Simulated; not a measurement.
# Pb6I6F6, a composed functional: a self-consistent calculation at fixed positions

Program: an electronic-structure code (development build), plane waves with its own PAW datasets. The cell is a slab in vacuum. It was generated, and needn't be a real material.

## Input

Lengths are in Å, energies in eV and positions fractional. Keys for the starting density, mixing and convergence are left out.

```yaml
crystal:
  lattice:
    - [10.067855, 0.0, 0.0]
    - [0.045713, 4.368642, 0.0]
    - [0.0, 0.0, 28.37375734]
  atoms:
    - { symbol: Pb, position: [0.877205, 0.20025, 0.3255082] }
    - { symbol: Pb, position: [0.063894, 0.235592, 0.46535334] }
    - { symbol: Pb, position: [0.249005, 0.196352, 0.59455307] }
    - { symbol: Pb, position: [0.228987, 0.782331, 0.34677511] }
    - { symbol: Pb, position: [0.434536, 0.709179, 0.48493453] }
    - { symbol: Pb, position: [0.609001, 0.747207, 0.63008094] }
    - { symbol: I, position: [0.473262, 0.254066, 0.39131628] }
    - { symbol: I, position: [0.675622, 0.242375, 0.52855449] }
    - { symbol: I, position: [0.823885, 0.172736, 0.67512435] }
    - { symbol: I, position: [0.822998, 0.712921, 0.41472414] }
    - { symbol: I, position: [0.005588, 0.735718, 0.55900542] }
    - { symbol: I, position: [0.219808, 0.729893, 0.70042741] }
    - { symbol: F, position: [0.113209, 0.206832, 0.36642475] }
    - { symbol: F, position: [0.298097, 0.233618, 0.51202805] }
    - { symbol: F, position: [0.490217, 0.133805, 0.64787744] }
    - { symbol: F, position: [0.008708, 0.756685, 0.29957259] }
    - { symbol: F, position: [0.202468, 0.689549, 0.43421873] }
    - { symbol: F, position: [0.389303, 0.676308, 0.57660894] }
kpoints:
  mp_grid: { grid: [2, 4, 1], shift: [0.5, 0.5, 0.0] }
magnetization:
  spin_polarized: false
scf:
  occupations: { method: fermi_dirac }
  lower_state_search: "off"
hamiltonian:
  pseudopotentials: { kind: paw }
  xc: { exchange: { rpbe: 0.56, b88: 0.44 }, correlation: lda }
efield:
  axis: 3
  dipole_correction: true
basis:
  ecutwfc: 420
```

## Result

- Free energy: -122644.9596 eV per cell, -6813.6089 eV per atom (its zero depends on the PAW datasets)
- Energy extrapolated to zero smearing: -122644.8130 eV per cell
- Valence electrons: 228
- k-points at the start of the run: 4
- Spin: not polarised

Electrons near each atom are the smooth valence density's integral over a sphere (radii in Å: Pb 1.40, I 1.40, F 0.96). The spheres may overlap, only waves up to 11 Å⁻¹ are summed, and the values aren't ionic charges.

| Atom | Electrons |
|---|---|
| Pb 1 | 11.75 |
| Pb 2 | 11.70 |
| Pb 3 | 11.71 |
| Pb 4 | 11.76 |
| Pb 5 | 11.71 |
| Pb 6 | 11.83 |
| I 7 | 15.13 |
| I 8 | 15.12 |
| I 9 | 15.08 |
| I 10 | 15.10 |
| I 11 | 15.10 |
| I 12 | 15.00 |
| F 13 | 6.70 |
| F 14 | 6.69 |
| F 15 | 6.70 |
| F 16 | 6.66 |
| F 17 | 6.67 |
| F 18 | 6.68 |

Long-wave Fourier components of the smooth valence density, as the integral over the cell of the density times exp(-iG·r), in electrons:

| h k l | d, Å | Re | Im |
|---|---|---|---|
| 0 0 1 | 28.374 | -166 | 5.68 |
| 0 0 2 | 14.187 | 39.9 | -0.77 |
| 1 0 0 | 10.067 | 11.4 | -17.4 |
| 1 0 1 | 9.488 | -1.38 | -4.91 |
| 1 0 -1 | 9.488 | 0.09 | 29.9 |
| 0 0 3 | 9.458 | 38.8 | -7.55 |
| 1 0 2 | 8.210 | -9.89 | 13.7 |
| 1 0 -2 | 8.210 | -20.8 | -22.7 |
| 0 0 4 | 7.093 | -30.6 | 4.57 |
| 1 0 3 | 6.893 | 5.47 | -1.00 |
| 1 0 -3 | 6.893 | 17.4 | 5.73 |
| 1 0 4 | 5.799 | 4.61 | -14.2 |
| 1 0 -4 | 5.799 | 14.4 | 7.76 |
| 0 0 5 | 5.675 | -10.3 | 9.82 |

This state isn't known to be the ground state.
